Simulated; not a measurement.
# P4Si2Mg2Zn2GaPdS4, r2SCAN: a self-consistent calculation at fixed positions

Program: an electronic-structure code (development build), plane waves with its own PAW datasets. The cell is a stack of two films. It was generated, and needn't be a real material.

## Input

Lengths are in Å, energies in eV and positions fractional. Keys for the starting density, mixing and convergence are left out.

```yaml
crystal:
  lattice:
    - [5.420815, -0.012396, -0.000638]
    - [-2.697286, -5.718428, -0.007042]
    - [-0.001229, 0.013383, 10.439966]
  atoms:
    - { symbol: P, position: [0.428153, 0.877176, 0.032251] }
    - { symbol: P, position: [0.337794, 0.769639, 0.41436] }
    - { symbol: P, position: [0.952036, 0.074916, 0.254664] }
    - { symbol: P, position: [0.674409, 0.472164, 0.127282] }
    - { symbol: Si, position: [0.707543, 0.05503, 0.45032] }
    - { symbol: Si, position: [0.746653, 0.133227, 0.091487] }
    - { symbol: Mg, position: [0.338027, 0.354732, 0.313616] }
    - { symbol: Mg, position: [0.100568, 0.791563, 0.215068] }
    - { symbol: Zn, position: [0.831497, 0.412494, 0.709073] }
    - { symbol: Zn, position: [0.435291, 0.610755, 0.921974] }
    - { symbol: Ga, position: [0.55538, 0.80132, 0.615389] }
    - { symbol: Pd, position: [0.175799, 0.00673, 0.813041] }
    - { symbol: S, position: [0.530148, 0.267506, 0.87691] }
    - { symbol: S, position: [0.639367, 0.474604, 0.544276] }
    - { symbol: S, position: [0.954214, 0.11964, 0.631395] }
    - { symbol: S, position: [0.21486, 0.671366, 0.768579] }
kpoints:
  mp_grid: { grid: [4, 3, 2], shift: [0.0, 0.5, 0.5] }
magnetization:
  spin_polarized: false
scf:
  occupations: { method: fermi_dirac }
  lower_state_search: "off"
hamiltonian:
  pseudopotentials: { kind: paw }
  xc: r2scan
basis:
  ecutwfc: 500
```

## Result

- Free energy: -29215.7955 eV per cell, -1825.9872 eV per atom (its zero depends on the PAW datasets)
- Energy extrapolated to zero smearing: -29215.7004 eV per cell
- Valence electrons: 127
- k-points at the start of the run: 12
- Spin: not polarised

Electrons near each atom are the smooth valence density's integral over a sphere (radii in Å: P 1.39, Si 1.40, Mg 1.40, Zn 1.40, Ga 1.40, Pd 1.40, S 1.32). The spheres may overlap, only waves up to 11 Å⁻¹ are summed, and the values aren't ionic charges.

| Atom | Electrons |
|---|---|
| P 1 | 5.16 |
| P 2 | 4.73 |
| P 3 | 4.94 |
| P 4 | 4.43 |
| Si 5 | 3.68 |
| Si 6 | 3.92 |
| Mg 7 | 9.09 |
| Mg 8 | 9.22 |
| Zn 9 | 11.90 |
| Zn 10 | 11.71 |
| Ga 11 | 12.45 |
| Pd 12 | 17.65 |
| S 13 | 5.71 |
| S 14 | 5.42 |
| S 15 | 5.47 |
| S 16 | 5.80 |

Long-wave Fourier components of the smooth valence density, as its integral over the cell times exp(-iG·r), in electrons:

| h k l | d, Å | Re | Im |
|---|---|---|---|
| 0 0 1 | 10.440 | 1.64 | 23.5 |
| 0 1 0 | 5.725 | 2.25 | 9.53 |
| 0 0 2 | 5.220 | -22.8 | 1.84 |
| 0 1 -1 | 5.025 | 3.01 | -0.70 |
| 0 1 1 | 5.014 | -0.44 | 4.11 |
| 1 0 0 | 4.908 | -11.5 | -11.4 |
| 1 -1 0 | 4.891 | 2.41 | -3.30 |
| 1 0 -1 | 4.444 | 2.02 | -9.90 |
| 1 0 1 | 4.439 | -4.10 | -15.7 |
| 1 -1 1 | 4.430 | 1.62 | -16.3 |
| 1 -1 -1 | 4.427 | -0.34 | -4.48 |
| 0 1 -2 | 3.862 | -12.2 | 5.74 |
| 0 1 2 | 3.852 | 2.38 | 7.76 |
| 1 0 -2 | 3.578 | -52.8 | 18.3 |

This state isn't known to be the ground state.
